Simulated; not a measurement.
# TlS2Ni2, r2SCAN: a self-consistent calculation at fixed positions

Program: an electronic-structure code (development build), plane waves with its own PAW datasets. The cell is a known structure type with other elements put in, at an estimated volume. It was generated, and needn't be a real material.

## Input

Lengths are in Å, energies in eV and positions fractional. Keys for the starting density, mixing and convergence are left out.

```yaml
crystal:
  lattice:
    - [0.0, 3.71833405, 0.0]
    - [3.71833405, 0.0, 0.0]
    - [1.85916652, 1.85916652, -6.52173894]
  atoms:
    - { symbol: Tl, position: [0.0, 0.0, 0.0], spin: 0.0 }
    - { symbol: S, position: [0.3537, 0.3537, 0.2926], spin: 0.0 }
    - { symbol: S, position: [0.6463, 0.6463, 0.7074], spin: 0.0 }
    - { symbol: Ni, position: [0.75, 0.25, 0.5], spin: 2.0 }
    - { symbol: Ni, position: [0.25, 0.75, 0.5], spin: -2.0 }
kpoints:
  mp_grid: { grid: [5, 5, 3], shift: [0.0, 0.0, 0.5] }
magnetization:
  spin_polarized: true
scf:
  occupations: { method: gaussian, width: 0.0154 }
hamiltonian:
  pseudopotentials: { kind: paw }
  xc: r2scan
basis:
  ecutwfc: 500
```

## Result

- Free energy: -24962.7121 eV per cell, -4992.5424 eV per atom (its zero depends on the PAW datasets)
- Energy extrapolated to zero smearing: -24962.7119 eV per cell
- Valence electrons: 61
- k-points at the start of the run: 24
- Spin: collinear
- Total spin moment of the cell: about -2.6 μB

Electrons near each atom are the smooth valence density's integral over a sphere (radii in Å: Tl 1.40, S 1.32, Ni 1.38). The spheres may overlap, only waves up to 11 Å⁻¹ are summed, and the values aren't ionic charges. The spin moments are the program's own, from other spheres that don't overlap.

| Atom | Electrons | Spin moment, μB |
|---|---|---|
| Tl 1 | 11.24 | -0.03 |
| S 2 | 5.49 | -0.21 |
| S 3 | 5.49 | -0.21 |
| Ni 4 | 17.90 | -1.02 |
| Ni 5 | 17.90 | -1.02 |

Long-wave Fourier components of the smooth valence density, as its integral over the cell times exp(-iG·r), in electrons:

| h k l | d, Å | Re | Im |
|---|---|---|---|
| 0 0 1 | 6.522 | -25.2 | 0.00 |
| 0 1 0 | 3.576 | 4.03 | 0.00 |
| 0 1 1 | 3.576 | 4.03 | 0.00 |
| 1 0 0 | 3.576 | 4.03 | 0.00 |
| 1 0 1 | 3.576 | 4.03 | 0.00 |
| 0 0 2 | 3.261 | 30.5 | 0.00 |
| 0 1 2 | 2.826 | 10.8 | 0.00 |
| 0 1 -1 | 2.826 | 10.8 | 0.00 |
| 1 0 -1 | 2.826 | 10.8 | 0.00 |
| 1 0 2 | 2.826 | 10.8 | 0.00 |
| 1 1 1 | 2.629 | -15.4 | 0.00 |
| 1 -1 0 | 2.629 | -15.4 | 0.00 |
| 1 1 0 | 2.438 | 28.8 | 0.00 |
| 1 1 2 | 2.438 | 28.8 | 0.00 |

This state isn't known to be the ground state.
